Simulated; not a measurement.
# Se4Ir4, RPBE: a self-consistent calculation at fixed positions

Program: an electronic-structure code (development build), plane waves with its own PAW datasets. The cell is a known structure type with other elements put in, at an estimated volume. It was generated, and needn't be a real material.

## Input

Lengths are in Å, energies in eV and positions fractional. Keys for the starting density, mixing and convergence are left out.

```yaml
crystal:
  lattice:
    - [10.17902873, 0.0, 0.0]
    - [0.0, 3.79635283, 0.0]
    - [0.20801476, 0.0, 4.25311605]
  atoms:
    - { symbol: Se, position: [0.16, 0.5, 0.482] }
    - { symbol: Se, position: [0.84, 0.5, 0.518] }
    - { symbol: Se, position: [0.34, 0.0, 0.018] }
    - { symbol: Se, position: [0.66, 0.0, 0.982] }
    - { symbol: Ir, position: [0.384, 0.5, 0.621] }
    - { symbol: Ir, position: [0.616, 0.5, 0.379] }
    - { symbol: Ir, position: [0.116, 0.0, 0.879] }
    - { symbol: Ir, position: [0.884, 0.0, 0.121] }
kpoints:
  mp_grid: { grid: [2, 5, 4], shift: [0.5, 0.0, 0.5] }
magnetization:
  spin_polarized: false
scf:
  occupations: { method: fermi_dirac }
  lower_state_search: "off"
hamiltonian:
  pseudopotentials: { kind: paw }
  xc: rpbe
basis:
  ecutwfc: 420
```

## Result

- Free energy: -69691.4477 eV per cell, -8711.4310 eV per atom (its zero depends on the PAW datasets)
- Energy extrapolated to zero smearing: -69691.3304 eV per cell
- Valence electrons: 132
- k-points at the start of the run: 12
- Spin: not polarised

Electrons near each atom are the smooth valence density's integral over a sphere (radii in Å: Se 1.40, Ir 1.40). The spheres may overlap, only waves up to 11 Å⁻¹ are summed, and the values aren't ionic charges.

| Atom | Electrons |
|---|---|
| Se 1 | 15.08 |
| Se 2 | 15.08 |
| Se 3 | 15.08 |
| Se 4 | 15.08 |
| Ir 5 | 15.93 |
| Ir 6 | 15.93 |
| Ir 7 | 15.93 |
| Ir 8 | 15.93 |

Long-wave Fourier components of the smooth valence density, as its integral over the cell times exp(-iG·r), in electrons:

| h k l | d, Å | Re | Im |
|---|---|---|---|
| 2 0 0 | 5.083 | -17.0 | 0.00 |
| 1 0 1 | 3.994 | 18.0 | 0.00 |
| 1 0 -1 | 3.857 | -17.7 | 0.00 |
| 1 1 0 | 3.557 | 8.66 | 0.00 |
| 1 -1 0 | 3.557 | 8.66 | 0.00 |
| 0 1 1 | 2.832 | 68.3 | 0.00 |
| 0 1 -1 | 2.832 | 68.3 | 0.00 |
| 3 0 1 | 2.716 | 44.3 | 0.00 |
| 3 0 -1 | 2.590 | 5.78 | 0.00 |
| 4 0 0 | 2.542 | -56.7 | 0.00 |
| 3 1 0 | 2.528 | 18.9 | 0.00 |
| 3 -1 0 | 2.528 | 18.9 | 0.00 |
| 2 1 1 | 2.509 | 12.6 | 0.00 |
| 2 -1 1 | 2.509 | 12.6 | 0.00 |

This state isn't known to be the ground state.
